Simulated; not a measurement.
# Ba2Cd, a composed functional: a self-consistent calculation at fixed positions

Program: an electronic-structure code (development build), plane waves with its own PAW datasets. The cell is a crystal's, with a point defect. It was generated, and needn't be a real material.

## Input

Lengths are in Å, energies in eV and positions fractional. Keys for the starting density, mixing and convergence are left out.

```yaml
crystal:
  lattice:
    - [-0.034287, 4.29947, -0.002301]
    - [4.264593, -0.034287, -0.039031]
    - [2.184589, 2.136686, -7.673789]
  atoms:
    - { symbol: Ba, position: [0.022785, 0.001078, 0.977493] }
    - { symbol: Ba, position: [0.289946, 0.341243, 0.305437] }
    - { symbol: Cd, position: [0.654782, 0.626717, 0.762194] }
kpoints:
  mp_grid: { grid: [4, 5, 3], shift: [0.0, 0.5, 0.5] }
magnetization:
  spin_polarized: false
scf:
  occupations: { method: fermi_dirac, width: 0.066 }
  lower_state_search: "off"
hamiltonian:
  pseudopotentials: { kind: paw }
  xc: { exchange: { pbe: 0.6, rpbe: 0.4 }, correlation: lda }
basis:
  ecutwfc: 420
```

## Result

- Free energy: -20347.3576 eV per cell, -6782.4525 eV per atom (its zero depends on the PAW datasets)
- Energy extrapolated to zero smearing: -20347.3322 eV per cell
- Valence electrons: 40
- k-points at the start of the run: 31
- Spin: not polarised

Electrons near each atom are the smooth valence density's integral over a sphere (radii in Å: Ba 1.40, Cd 1.40). The spheres may overlap, only waves up to 11 Å⁻¹ are summed, and the values aren't ionic charges.

| Atom | Electrons |
|---|---|
| Ba 1 | 7.44 |
| Ba 2 | 7.39 |
| Cd 3 | 18.72 |

Long-wave Fourier components of the smooth valence density, as its integral over the cell times exp(-iG·r), in electrons:

| h k l | d, Å | Re | Im |
|---|---|---|---|
| 0 0 1 | 7.652 | 6.78 | 12.1 |
| 1 0 1 | 4.140 | -13.0 | -4.99 |
| 1 0 0 | 4.138 | -5.06 | 7.37 |
| 0 1 1 | 4.127 | -10.2 | -5.39 |
| 0 1 0 | 4.088 | -8.71 | 6.99 |
| 0 0 2 | 3.826 | -14.3 | 6.90 |
| 0 1 2 | 3.301 | 15.9 | -9.37 |
| 1 0 2 | 3.289 | 13.3 | -10.0 |
| 1 0 -1 | 3.285 | 18.9 | 8.18 |
| 0 1 -1 | 3.243 | 16.9 | 9.20 |
| 1 -1 0 | 3.052 | 20.2 | -1.77 |
| 1 1 1 | 3.003 | 19.5 | -2.38 |
| 1 -1 -1 | 2.847 | -0.20 | -11.4 |
| 1 -1 1 | 2.823 | 6.20 | 9.45 |

This state isn't known to be the ground state.
